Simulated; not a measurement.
# C2As6, PBE: a self-consistent calculation at fixed positions

Program: an electronic-structure code (development build), plane waves with its own PAW datasets. The cell is a known structure type with other elements put in, then strained and with its atoms displaced. It was generated, and needn't be a real material.

## Input

Lengths are in Å, energies in eV and positions fractional. Keys for the starting density, mixing and convergence are left out.

```yaml
crystal:
  lattice:
    - [5.270566, 0.022201, -0.008611]
    - [1.318366, 5.116996, -0.00715]
    - [0.893894, 1.634498, 4.958992]
  atoms:
    - { symbol: C, position: [0.301626, 0.355612, 0.333613] }
    - { symbol: C, position: [0.683775, 0.60455, 0.613925] }
    - { symbol: As, position: [0.03242, 0.171486, 0.055017] }
    - { symbol: As, position: [0.003882, 0.838659, 0.022628] }
    - { symbol: As, position: [0.14798, 0.820696, 0.578073] }
    - { symbol: As, position: [0.891935, 0.243251, 0.394326] }
    - { symbol: As, position: [0.402928, 0.166598, 0.935796] }
    - { symbol: As, position: [0.53633, 0.800053, 0.100196] }
kpoints:
  mp_grid: { grid: [4, 4, 4], shift: [0.0, 0.0, 0.5] }
magnetization:
  spin_polarized: false
scf:
  occupations: { method: fermi_dirac }
  lower_state_search: "off"
hamiltonian:
  pseudopotentials: { kind: paw }
  xc: pbe
basis:
  ecutwfc: 420
```

## Result

- Free energy: -29614.2014 eV per cell, -3701.7752 eV per atom (its zero depends on the PAW datasets)
- Energy extrapolated to zero smearing: -29614.1369 eV per cell
- Valence electrons: 98
- k-points at the start of the run: 32
- Spin: not polarised

Electrons near each atom are the smooth valence density's integral over a sphere (radii in Å: C 1.06, As 1.40). The spheres may overlap, only waves up to 11 Å⁻¹ are summed, and the values aren't ionic charges.

| Atom | Electrons |
|---|---|
| C 1 | 3.16 |
| C 2 | 3.05 |
| As 3 | 16.25 |
| As 4 | 15.08 |
| As 5 | 14.11 |
| As 6 | 14.76 |
| As 7 | 15.60 |
| As 8 | 14.99 |

Long-wave Fourier components of the smooth valence density, as its integral over the cell times exp(-iG·r), in electrons:

| h k l | d, Å | Re | Im |
|---|---|---|---|
| 1 0 0 | 5.077 | 17.5 | -9.63 |
| 0 0 1 | 4.962 | 21.1 | -11.0 |
| 0 1 0 | 4.857 | 24.2 | -1.12 |
| 0 1 1 | 4.183 | 10.8 | -1.01 |
| 1 1 0 | 3.953 | 9.96 | -13.3 |
| 1 1 1 | 3.737 | -31.9 | 0.16 |
| 1 0 1 | 3.721 | 0.50 | -9.24 |
| 1 0 -1 | 3.398 | -14.8 | 0.22 |
| 1 -1 0 | 3.189 | 5.36 | -2.18 |
| 0 1 -1 | 3.031 | 20.5 | 0.03 |
| 1 -1 -1 | 2.883 | -3.97 | 0.51 |
| 1 1 -1 | 2.695 | -5.36 | 1.83 |
| 0 1 2 | 2.555 | 42.9 | -4.23 |
| 2 0 0 | 2.539 | 25.2 | 0.48 |

This state isn't known to be the ground state.
